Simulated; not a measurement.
# Li2GeTeO6, r2SCAN: a self-consistent calculation at fixed positions

Program: an electronic-structure code (development build), plane waves with its own PAW datasets. The cell is a slab in vacuum. It was generated, and needn't be a real material.

## Input

Lengths are in Å, energies in eV and positions fractional. Keys for the starting density, mixing and convergence are left out.

```yaml
crystal:
  lattice:
    - [7.578494, 0.0, 0.0]
    - [-0.000167, -5.055462, 0.0]
    - [0.0, 0.0, 19.21608406]
  atoms:
    - { symbol: Li, position: [0.426664, 0.754892, 0.5289053] }
    - { symbol: Li, position: [0.230892, 0.251522, 0.52274283] }
    - { symbol: Ge, position: [0.701484, 0.285637, 0.51021139] }
    - { symbol: Te, position: [0.893041, 0.754667, 0.53832135] }
    - { symbol: O, position: [0.669631, 0.575623, 0.55385984] }
    - { symbol: O, position: [0.323907, 0.560728, 0.44233778] }
    - { symbol: O, position: [0.467463, 0.125188, 0.49147272] }
    - { symbol: O, position: [0.828461, 0.961156, 0.46822741] }
    - { symbol: O, position: [0.114113, 0.899723, 0.55766222] }
    - { symbol: O, position: [0.948706, 0.444646, 0.51085441] }
kpoints:
  mp_grid: { grid: [3, 4, 1], shift: [0.5, 0.5, 0.0] }
magnetization:
  spin_polarized: false
scf:
  occupations: { method: fermi_dirac }
  lower_state_search: "off"
hamiltonian:
  pseudopotentials: { kind: paw }
  xc: r2scan
efield:
  axis: 3
  dipole_correction: true
  amplitude: 0.233
basis:
  ecutwfc: 500
```

## Result

- Free energy: -15108.9192 eV per cell, -1510.8919 eV per atom (its zero depends on the PAW datasets)
- Energy extrapolated to zero smearing: -15108.7871 eV per cell
- Valence electrons: 72
- k-points at the start of the run: 6
- Spin: not polarised

Electrons near each atom are the smooth valence density's integral over a sphere (radii in Å: Li 1.40, Ge 1.40, Te 1.40, O 0.95). The spheres may overlap, only waves up to 11 Å⁻¹ are summed, and the values aren't ionic charges.

| Atom | Electrons |
|---|---|
| Li 1 | 2.87 |
| Li 2 | 2.77 |
| Ge 3 | 13.58 |
| Te 4 | 15.74 |
| O 5 | 5.87 |
| O 6 | 5.26 |
| O 7 | 5.49 |
| O 8 | 5.79 |
| O 9 | 5.68 |
| O 10 | 5.90 |

Long-wave Fourier components of the smooth valence density, as its integral over the cell times exp(-iG·r), in electrons:

| h k l | d, Å | Re | Im |
|---|---|---|---|
| 0 0 1 | 19.216 | -69.3 | 6.26 |
| 0 0 2 | 9.608 | 61.8 | -11.6 |
| 1 0 0 | 7.579 | 6.75 | 18.9 |
| 1 0 1 | 7.050 | -10.0 | -14.9 |
| 1 0 -1 | 7.050 | -2.65 | -22.4 |
| 0 0 3 | 6.405 | -50.9 | 15.5 |
| 1 0 2 | 5.950 | 12.0 | 11.0 |
| 1 0 -2 | 5.950 | -1.59 | 24.8 |
| 0 1 0 | 5.056 | -3.40 | 4.63 |
| 1 0 3 | 4.892 | -12.4 | -7.83 |
| 1 0 -3 | 4.892 | 5.32 | -25.7 |
| 0 1 1 | 4.889 | -0.24 | -3.54 |
| 0 1 -1 | 4.889 | 6.59 | -3.80 |
| 0 0 4 | 4.804 | 38.5 | -17.5 |

This state isn't known to be the ground state.
